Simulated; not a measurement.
# Pt4As8, r2SCAN: a self-consistent calculation at fixed positions

Program: an electronic-structure code (development build), plane waves with its own PAW datasets. The cell is disordered. It was generated, and needn't be a real material.

## Input

Lengths are in Å, energies in eV and positions fractional. Keys for the starting density, mixing and convergence are left out.

```yaml
crystal:
  lattice:
    - [6.078146, -0.266726, -0.117968]
    - [-0.022298, 6.292757, 0.257322]
    - [-0.745651, -0.502607, 6.185115]
  atoms:
    - { symbol: Pt, position: [0.811757, 0.65163, 0.788425] }
    - { symbol: Pt, position: [0.235119, 0.416768, 0.005018] }
    - { symbol: Pt, position: [0.541831, 0.993487, 0.623307] }
    - { symbol: Pt, position: [0.995071, 0.018313, 0.046438] }
    - { symbol: As, position: [0.625883, 0.407573, 0.375656] }
    - { symbol: As, position: [0.368313, 0.5817, 0.638961] }
    - { symbol: As, position: [0.226983, 0.237468, 0.400174] }
    - { symbol: As, position: [0.090115, 0.886564, 0.566835] }
    - { symbol: As, position: [0.359338, 0.804073, 0.225756] }
    - { symbol: As, position: [0.654656, 0.289573, 0.966627] }
    - { symbol: As, position: [0.946449, 0.62875, 0.228212] }
    - { symbol: As, position: [0.925711, 0.251372, 0.668145] }
kpoints:
  mp_grid: { grid: [3, 3, 3], shift: [0.0, 0.5, 0.0] }
magnetization:
  spin_polarized: false
scf:
  occupations: { method: fermi_dirac }
  lower_state_search: "off"
hamiltonian:
  pseudopotentials: { kind: paw }
  xc: r2scan
basis:
  ecutwfc: 500
```

## Result

- Free energy: -89059.9163 eV per cell, -7421.6597 eV per atom (its zero depends on the PAW datasets)
- Energy extrapolated to zero smearing: -89059.8226 eV per cell
- Valence electrons: 192
- k-points at the start of the run: 14
- Spin: not polarised

Electrons near each atom are the smooth valence density's integral over a sphere (radii in Å: Pt 1.40, As 1.40). The spheres may overlap, only waves up to 11 Å⁻¹ are summed, and the values aren't ionic charges.

| Atom | Electrons |
|---|---|
| Pt 1 | 16.87 |
| Pt 2 | 16.87 |
| Pt 3 | 16.85 |
| Pt 4 | 16.84 |
| As 5 | 13.99 |
| As 6 | 13.98 |
| As 7 | 14.07 |
| As 8 | 14.01 |
| As 9 | 13.83 |
| As 10 | 13.95 |
| As 11 | 13.97 |
| As 12 | 14.07 |

Long-wave Fourier components of the smooth valence density, as the integral over the cell of the density times exp(-iG·r), in electrons:

| h k l | d, Å | Re | Im |
|---|---|---|---|
| 0 1 0 | 6.284 | -11.2 | -5.56 |
| 0 0 1 | 6.186 | -7.22 | 7.79 |
| 1 0 0 | 6.021 | 11.2 | -6.06 |
| 1 0 -1 | 4.644 | 34.6 | 9.85 |
| 0 1 -1 | 4.515 | -10.6 | -9.56 |
| 1 -1 0 | 4.470 | 4.72 | -8.96 |
| 0 1 1 | 4.310 | -8.01 | -1.28 |
| 1 1 0 | 4.235 | 14.1 | -1.08 |
| 1 0 1 | 4.046 | -4.34 | 6.99 |
| 1 -1 -1 | 3.747 | 21.6 | 5.72 |
| 1 1 -1 | 3.723 | 4.22 | 16.8 |
| 1 -1 1 | 3.510 | -10.3 | 2.48 |
| 1 1 1 | 3.303 | 0.00 | 12.0 |
| 0 2 0 | 3.142 | -2.75 | 7.88 |

This state isn't known to be the ground state.
